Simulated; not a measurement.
# C4Li9, LDA: a self-consistent calculation at fixed positions

Program: an electronic-structure code (development build), plane waves with its own PAW datasets. The cell is a known structure type with other elements put in, at an estimated volume. It was generated, and needn't be a real material.

## Input

Lengths are in Å, energies in eV and positions fractional. Keys for the starting density, mixing and convergence are left out.

```yaml
crystal:
  lattice:
    - [0.0, 4.227024, 0.0]
    - [8.876177, -2.113512, 0.0]
    - [1.333998, 0.0, -4.913308]
  atoms:
    - { symbol: C, position: [0.8497, 0.6994, 0.21378] }
    - { symbol: C, position: [0.1503, 0.3006, 0.78622] }
    - { symbol: C, position: [0.38538, 0.77076, 0.93571] }
    - { symbol: C, position: [0.61462, 0.22924, 0.06429] }
    - { symbol: Li, position: [0.0, 0.0, 0.0] }
    - { symbol: Li, position: [0.9144, 0.8288, 0.641] }
    - { symbol: Li, position: [0.0856, 0.1712, 0.359] }
    - { symbol: Li, position: [0.23302, 0.46604, 0.1569] }
    - { symbol: Li, position: [0.76698, 0.53396, 0.8431] }
    - { symbol: Li, position: [0.3081, 0.6162, 0.5235] }
    - { symbol: Li, position: [0.6919, 0.3838, 0.4765] }
    - { symbol: Li, position: [0.45656, 0.91312, 0.3255] }
    - { symbol: Li, position: [0.54344, 0.08688, 0.6745] }
kpoints:
  mp_grid: { grid: [5, 2, 4], shift: [0.5, 0.5, 0.0] }
magnetization:
  spin_polarized: false
scf:
  occupations: { method: fermi_dirac }
  lower_state_search: "off"
hamiltonian:
  pseudopotentials: { kind: paw }
  xc: lda
basis:
  ecutwfc: 420
```

## Result

- Free energy: -2772.0434 eV per cell, -213.2341 eV per atom (its zero depends on the PAW datasets)
- Energy extrapolated to zero smearing: -2771.9654 eV per cell
- Valence electrons: 43
- k-points at the start of the run: 20
- Spin: not polarised

Electrons near each atom are the smooth valence density's integral over a sphere (radii in Å: C 1.06, Li 1.40). The spheres may overlap, only waves up to 11 Å⁻¹ are summed, and the values aren't ionic charges.

| Atom | Electrons |
|---|---|
| C 1 | 3.10 |
| C 2 | 3.10 |
| C 3 | 3.10 |
| C 4 | 3.10 |
| Li 5 | 2.56 |
| Li 6 | 2.63 |
| Li 7 | 2.63 |
| Li 8 | 2.53 |
| Li 9 | 2.53 |
| Li 10 | 2.59 |
| Li 11 | 2.59 |
| Li 12 | 2.58 |
| Li 13 | 2.58 |

Long-wave Fourier components of the smooth valence density, as its integral over the cell times exp(-iG·r), in electrons:

| h k l | d, Å | Re | Im |
|---|---|---|---|
| 0 1 0 | 8.566 | -0.77 | 0.00 |
| 0 0 1 | 4.913 | 2.85 | 0.00 |
| 0 1 1 | 4.845 | 1.61 | 0.00 |
| 0 2 0 | 4.283 | -4.73 | 0.00 |
| 1 0 0 | 4.104 | -0.40 | 0.00 |
| 1 -1 0 | 4.104 | -0.39 | 0.00 |
| 0 1 -1 | 3.849 | -0.73 | 0.00 |
| 0 2 1 | 3.752 | -3.06 | 0.00 |
| 1 1 0 | 3.397 | -0.72 | 0.00 |
| 1 -2 0 | 3.397 | -0.73 | 0.00 |
| 1 0 1 | 3.252 | 0.54 | 0.00 |
| 1 -1 -1 | 3.252 | 0.54 | 0.00 |
| 1 0 -1 | 3.057 | 0.17 | 0.00 |
| 1 -1 1 | 3.057 | 0.17 | 0.00 |

This state isn't known to be the ground state.
